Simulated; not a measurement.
# Li4O16P4Ni4, a composed functional: a self-consistent calculation at fixed positions

Program: an electronic-structure code (development build), plane waves with its own PAW datasets. The cell is a slab in vacuum. It was generated, and needn't be a real material.

## Input

Lengths are in Å, energies in eV and positions fractional. Keys for the starting density, mixing and convergence are left out.

```yaml
crystal:
  lattice:
    - [4.830716, 0.0, 0.0]
    - [-1.796342, -4.500094, 0.0]
    - [0.0, 0.0, 23.338396]
  atoms:
    - { symbol: Li, position: [0.321109, 0.652617, 0.105817] }
    - { symbol: Li, position: [0.29154, 0.617286, 0.36725] }
    - { symbol: Li, position: [0.642609, 0.281618, 0.234786] }
    - { symbol: Li, position: [0.6325, 0.255633, 0.499795] }
    - { symbol: O, position: [0.740024, 0.221556, 0.15945] }
    - { symbol: O, position: [0.718996, 0.187057, 0.420327] }
    - { symbol: O, position: [0.236958, 0.753873, 0.026803] }
    - { symbol: O, position: [0.21673, 0.709946, 0.288734] }
    - { symbol: O, position: [0.219413, 0.72518, 0.181518] }
    - { symbol: O, position: [0.221539, 0.682087, 0.442461] }
    - { symbol: O, position: [0.745017, 0.23741, 0.051774] }
    - { symbol: O, position: [0.72858, 0.199039, 0.311287] }
    - { symbol: P, position: [0.640284, 0.33437, 0.103906] }
    - { symbol: P, position: [0.60834, 0.293079, 0.365683] }
    - { symbol: P, position: [0.337989, 0.607671, 0.23745] }
    - { symbol: P, position: [0.305227, 0.571425, 0.498344] }
    - { symbol: O, position: [0.755003, 0.67464, 0.104349] }
    - { symbol: O, position: [0.730662, 0.635935, 0.369561] }
    - { symbol: O, position: [0.215886, 0.264655, 0.233447] }
    - { symbol: O, position: [0.198125, 0.229891, 0.497375] }
    - { symbol: O, position: [0.681034, 0.72844, 0.236205] }
    - { symbol: O, position: [0.64452, 0.683586, 0.499101] }
    - { symbol: O, position: [0.292242, 0.222934, 0.104259] }
    - { symbol: O, position: [0.288187, 0.18083, 0.365887] }
    - { symbol: Ni, position: [0.984058, 0.97248, 0.171107] }
    - { symbol: Ni, position: [0.967974, 0.938317, 0.432247] }
    - { symbol: Ni, position: [0.997831, 0.994863, 0.038643] }
    - { symbol: Ni, position: [0.962474, 0.9606, 0.302358] }
kpoints:
  mp_grid: { grid: [4, 4, 1], shift: [0.0, 0.5, 0.0] }
magnetization:
  spin_polarized: false
scf:
  occupations: { method: gaussian, width: 0.0337 }
  lower_state_search: "off"
hamiltonian:
  pseudopotentials: { kind: paw }
  xc:
    exchange: { pbe: { weight: 1.0, kappa: 0.795, mu: 0.2601 } }
    correlation: { pbe: { weight: 1.0, beta: 0.0898 } }
basis:
  ecutwfc: 420
```

## Result

- Free energy: -36378.0467 eV per cell, -1299.2160 eV per atom (its zero depends on the PAW datasets)
- Energy extrapolated to zero smearing: -36378.0360 eV per cell
- Valence electrons: 200
- k-points at the start of the run: 8
- Spin: not polarised

Electrons near each atom are the smooth valence density's integral over a sphere (radii in Å: Li 1.40, O 0.95, P 1.39, Ni 1.38). The spheres may overlap, only waves up to 11 Å⁻¹ are summed, and the values aren't ionic charges.

| Atom | Electrons |
|---|---|
| Li 1 | 3.53 |
| Li 2 | 3.58 |
| Li 3 | 3.65 |
| Li 4 | 3.04 |
| O 5 | 5.91 |
| O 6 | 5.91 |
| O 7 | 5.39 |
| O 8 | 5.96 |
| O 9 | 5.85 |
| O 10 | 5.92 |
| O 11 | 5.94 |
| O 12 | 5.95 |
| P 13 | 10.10 |
| P 14 | 10.40 |
| P 15 | 9.68 |
| P 16 | 8.52 |
| O 17 | 5.90 |
| O 18 | 5.90 |
| O 19 | 5.90 |
| O 20 | 5.85 |
| O 21 | 5.91 |
| O 22 | 5.85 |
| O 23 | 5.86 |
| O 24 | 6.03 |
| Ni 25 | 17.65 |
| Ni 26 | 17.47 |
| Ni 27 | 17.32 |
| Ni 28 | 17.62 |

Long-wave Fourier components of the smooth valence density, as its integral over the cell times exp(-iG·r), in electrons:

| h k l | d, Å | Re | Im |
|---|---|---|---|
| 0 0 1 | 23.338 | -9.01 | -121 |
| 0 0 2 | 11.669 | 9.11 | -1.10 |
| 0 0 3 | 7.779 | -7.63 | -38.5 |
| 0 0 4 | 5.835 | 9.22 | -1.73 |
| 0 0 5 | 4.668 | -3.88 | -23.3 |
| 0 1 0 | 4.500 | 44.9 | 8.04 |
| 1 0 0 | 4.487 | 45.6 | 5.67 |
| 0 1 1 | 4.419 | 12.8 | -32.0 |
| 0 1 -1 | 4.419 | 2.97 | 25.5 |
| 1 0 1 | 4.406 | 13.7 | -29.5 |
| 1 0 -1 | 4.406 | 1.74 | 27.9 |
| 0 1 2 | 4.199 | -1.98 | 0.03 |
| 0 1 -2 | 4.199 | 5.25 | -2.50 |
| 1 0 2 | 4.188 | -0.50 | -2.39 |

This state isn't known to be the ground state.
